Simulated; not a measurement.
# CuCoP2O6, r2SCAN: a self-consistent calculation at fixed positions

Program: an electronic-structure code (development build), plane waves with its own PAW datasets. The cell is a crystal's, with a point defect. It was generated, and needn't be a real material.

## Input

Lengths are in Å, energies in eV and positions fractional. Keys for the starting density, mixing and convergence are left out.

```yaml
crystal:
  lattice:
    - [1.70194, -4.136985, -0.027773]
    - [2.592663, 2.093378, 4.039862]
    - [-2.680523, -2.08314, 4.104962]
  atoms:
    - { symbol: Cu, position: [0.723388, 0.915189, 0.531487] }
    - { symbol: Co, position: [0.722771, 0.294601, 0.904374] }
    - { symbol: P, position: [0.307097, 0.402295, 0.427539] }
    - { symbol: P, position: [0.129751, 0.809972, 0.015826] }
    - { symbol: O, position: [0.001092, 0.247591, 0.599587] }
    - { symbol: O, position: [0.48411, 0.26663, 0.264019] }
    - { symbol: O, position: [0.505744, 0.543888, 0.579476] }
    - { symbol: O, position: [0.225413, 0.533402, 0.148811] }
    - { symbol: O, position: [0.440831, 0.9957, 0.842461] }
    - { symbol: O, position: [0.940352, 0.966603, 0.151524] }
kpoints:
  mp_grid: { grid: [4, 4, 4], shift: [0.5, 0.0, 0.0] }
magnetization:
  spin_polarized: false
scf:
  occupations: { method: fermi_dirac, width: 0.0292 }
  lower_state_search: "off"
hamiltonian:
  pseudopotentials: { kind: paw }
  xc: r2scan
basis:
  ecutwfc: 500
```

## Result

- Free energy: -16689.4435 eV per cell, -1668.9444 eV per atom (its zero depends on the PAW datasets)
- Energy extrapolated to zero smearing: -16689.4337 eV per cell
- Valence electrons: 82
- k-points at the start of the run: 32
- Spin: not polarised

Electrons near each atom are the smooth valence density's integral over a sphere (radii in Å: Cu 1.40, Co 1.39, P 1.39, O 0.95). The spheres may overlap, only waves up to 11 Å⁻¹ are summed, and the values aren't ionic charges.

| Atom | Electrons |
|---|---|
| Cu 1 | 18.58 |
| Co 2 | 16.43 |
| P 3 | 10.20 |
| P 4 | 7.90 |
| O 5 | 5.99 |
| O 6 | 6.03 |
| O 7 | 5.96 |
| O 8 | 5.95 |
| O 9 | 5.90 |
| O 10 | 5.92 |

Long-wave Fourier components of the smooth valence density, as its integral over the cell times exp(-iG·r), in electrons:

| h k l | d, Å | Re | Im |
|---|---|---|---|
| 0 0 1 | 5.117 | -4.29 | 6.25 |
| 0 1 0 | 5.011 | 8.83 | -11.5 |
| 1 0 0 | 4.299 | -8.64 | 20.3 |
| 0 1 1 | 4.072 | -2.66 | -6.92 |
| 1 -1 0 | 3.699 | -1.23 | 12.8 |
| 1 0 1 | 3.691 | -8.75 | -11.1 |
| 0 1 -1 | 3.232 | -11.2 | -14.0 |
| 1 -1 1 | 3.014 | -22.5 | -32.6 |
| 1 0 -1 | 2.999 | 15.2 | -2.50 |
| 1 -1 -1 | 2.982 | -19.0 | -11.6 |
| 1 1 0 | 2.952 | 8.01 | 15.5 |
| 1 1 1 | 2.932 | 30.9 | -4.46 |
| 0 0 2 | 2.558 | 13.6 | -4.10 |
| 0 1 2 | 2.522 | 18.8 | 4.25 |

This state isn't known to be the ground state.
